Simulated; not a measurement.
# Bi4Nd2Au2, a composed functional: a self-consistent calculation at fixed positions

Program: an electronic-structure code (development build), plane waves with its own PAW datasets. The cell is disordered. It was generated, and needn't be a real material.

## Input

Lengths are in Å, energies in eV and positions fractional. Keys for the starting density, mixing and convergence are left out.

```yaml
crystal:
  lattice:
    - [6.090498, -0.851294, 0.124731]
    - [-1.001452, 5.638073, 0.719926]
    - [1.42577, -0.289678, 6.437571]
  atoms:
    - { symbol: Bi, position: [0.253388, 0.858351, 0.575184] }
    - { symbol: Bi, position: [0.460023, 0.348968, 0.353263] }
    - { symbol: Nd, position: [0.777687, 0.864018, 0.486353] }
    - { symbol: Nd, position: [0.781473, 0.321735, 0.894576] }
    - { symbol: Bi, position: [0.972925, 0.877773, 0.989748] }
    - { symbol: Bi, position: [0.409933, 0.768408, 0.138922] }
    - { symbol: Au, position: [0.334464, 0.489204, 0.807468] }
    - { symbol: Au, position: [0.985504, 0.435808, 0.394823] }
kpoints:
  mp_grid: { grid: [3, 4, 3], shift: [0.0, 0.5, 0.5] }
magnetization:
  spin_polarized: false
scf:
  occupations: { method: fermi_dirac }
  lower_state_search: "off"
hamiltonian:
  pseudopotentials: { kind: paw }
  xc: { exchange: rpbe, correlation: none }
basis:
  ecutwfc: 420
```

## Result

- Free energy: -89647.7966 eV per cell, -11205.9746 eV per atom (its zero depends on the PAW datasets)
- Energy extrapolated to zero smearing: -89647.2954 eV per cell
- Valence electrons: 126
- k-points at the start of the run: 18
- Spin: not polarised

Electrons near each atom are the smooth valence density's integral over a sphere (radii in Å: Bi 1.40, Nd 1.40, Au 1.40). The spheres may overlap, only waves up to 11 Å⁻¹ are summed, and the values aren't ionic charges.

| Atom | Electrons |
|---|---|
| Bi 1 | 13.11 |
| Bi 2 | 12.97 |
| Nd 3 | 11.60 |
| Nd 4 | 11.54 |
| Bi 5 | 13.01 |
| Bi 6 | 13.01 |
| Au 7 | 17.90 |
| Au 8 | 17.91 |

Long-wave Fourier components of the smooth valence density, as its integral over the cell times exp(-iG·r), in electrons:

| h k l | d, Å | Re | Im |
|---|---|---|---|
| 0 0 1 | 6.358 | -7.89 | -1.80 |
| 1 0 0 | 5.649 | 1.75 | -11.0 |
| 0 1 0 | 5.455 | -18.2 | 10.8 |
| 1 0 1 | 4.920 | 3.19 | 2.84 |
| 1 -1 0 | 4.773 | -5.08 | 8.44 |
| 0 1 1 | 4.419 | 2.61 | 1.80 |
| 1 -1 1 | 4.049 | 3.62 | 9.04 |
| 0 1 -1 | 3.908 | 2.75 | 3.76 |
| 1 0 -1 | 3.757 | -9.43 | 1.26 |
| 1 -1 -1 | 3.621 | 8.78 | -2.42 |
| 1 1 0 | 3.410 | 14.9 | 8.43 |
| 1 1 1 | 3.356 | 11.4 | 16.0 |
| 0 0 2 | 3.179 | 12.2 | 22.1 |
| 1 0 2 | 3.151 | 9.36 | 24.1 |

This state isn't known to be the ground state.
